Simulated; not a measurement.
# O8VRb3, PBE: a self-consistent calculation at fixed positions

Program: an electronic-structure code (development build), plane waves with its own PAW datasets. The cell is a known structure type with other elements put in, then strained and with its atoms displaced. It was generated, and needn't be a real material.

## Input

Lengths are in Å, energies in eV and positions fractional. Keys for the starting density, mixing and convergence are left out.

```yaml
crystal:
  lattice:
    - [-3.427411, 3.444911, 3.992863]
    - [3.424494, -3.434304, 3.981032]
    - [3.474677, 3.48157, -3.983584]
  atoms:
    - { symbol: O, position: [0.331055, 0.302115, 0.264461] }
    - { symbol: O, position: [0.663832, 0.922536, 0.002747] }
    - { symbol: O, position: [0.062439, 0.07154, 0.713811] }
    - { symbol: O, position: [0.936822, 0.663277, 0.007885] }
    - { symbol: V, position: [0.994297, 0.989146, 0.010957] }
    - { symbol: Rb, position: [0.515637, 0.513511, 0.011089] }
    - { symbol: O, position: [0.295533, 0.279738, 0.433337] }
    - { symbol: O, position: [0.728591, 0.149442, 0.991708] }
    - { symbol: O, position: [0.862777, 0.848087, 0.585543] }
    - { symbol: O, position: [0.161071, 0.735234, 0.995287] }
    - { symbol: Rb, position: [0.750727, 0.26613, 0.48858] }
    - { symbol: Rb, position: [0.223065, 0.728078, 0.481203] }
kpoints:
  mp_grid: { grid: [4, 4, 4], shift: [0.5, 0.0, 0.5] }
magnetization:
  spin_polarized: false
scf:
  occupations: { method: fermi_dirac }
  lower_state_search: "off"
hamiltonian:
  pseudopotentials: { kind: paw }
  xc: pbe
basis:
  ecutwfc: 420
```

## Result

- Free energy: -17246.3987 eV per cell, -1437.1999 eV per atom (its zero depends on the PAW datasets)
- Energy extrapolated to zero smearing: -17246.3311 eV per cell
- Valence electrons: 88
- k-points at the start of the run: 32
- Spin: not polarised

Electrons near each atom are the smooth valence density's integral over a sphere (radii in Å: O 0.95, V 1.40, Rb 1.40). The spheres may overlap, only waves up to 11 Å⁻¹ are summed, and the values aren't ionic charges.

| Atom | Electrons |
|---|---|
| O 1 | 6.12 |
| O 2 | 5.70 |
| O 3 | 5.80 |
| O 4 | 5.71 |
| V 5 | 12.53 |
| Rb 6 | 7.51 |
| O 7 | 6.08 |
| O 8 | 5.66 |
| O 9 | 5.80 |
| O 10 | 5.67 |
| Rb 11 | 7.53 |
| Rb 12 | 7.52 |

Long-wave Fourier components of the smooth valence density, as its integral over the cell times exp(-iG·r), in electrons:

| h k l | d, Å | Re | Im |
|---|---|---|---|
| 1 0 0 | 5.236 | 14.0 | 0.79 |
| 0 1 -1 | 5.222 | 14.1 | 3.03 |
| 1 0 -1 | 5.219 | 11.8 | 1.16 |
| 0 1 0 | 5.215 | 12.5 | 1.08 |
| 0 0 1 | 4.921 | 14.4 | -1.80 |
| 1 -1 0 | 4.855 | 14.7 | -2.73 |
| 1 1 -1 | 3.987 | 2.21 | -1.05 |
| 1 -1 1 | 3.463 | 3.16 | 1.43 |
| 1 -1 -1 | 3.449 | 5.83 | 1.09 |
| 1 1 0 | 3.100 | 15.2 | 17.8 |
| 1 1 -2 | 3.096 | 17.2 | 17.4 |
| 2 0 -1 | 3.085 | 13.5 | -16.2 |
| 0 2 -1 | 3.077 | 15.5 | -15.8 |
| 1 0 1 | 2.901 | -0.74 | 15.4 |

This state isn't known to be the ground state.
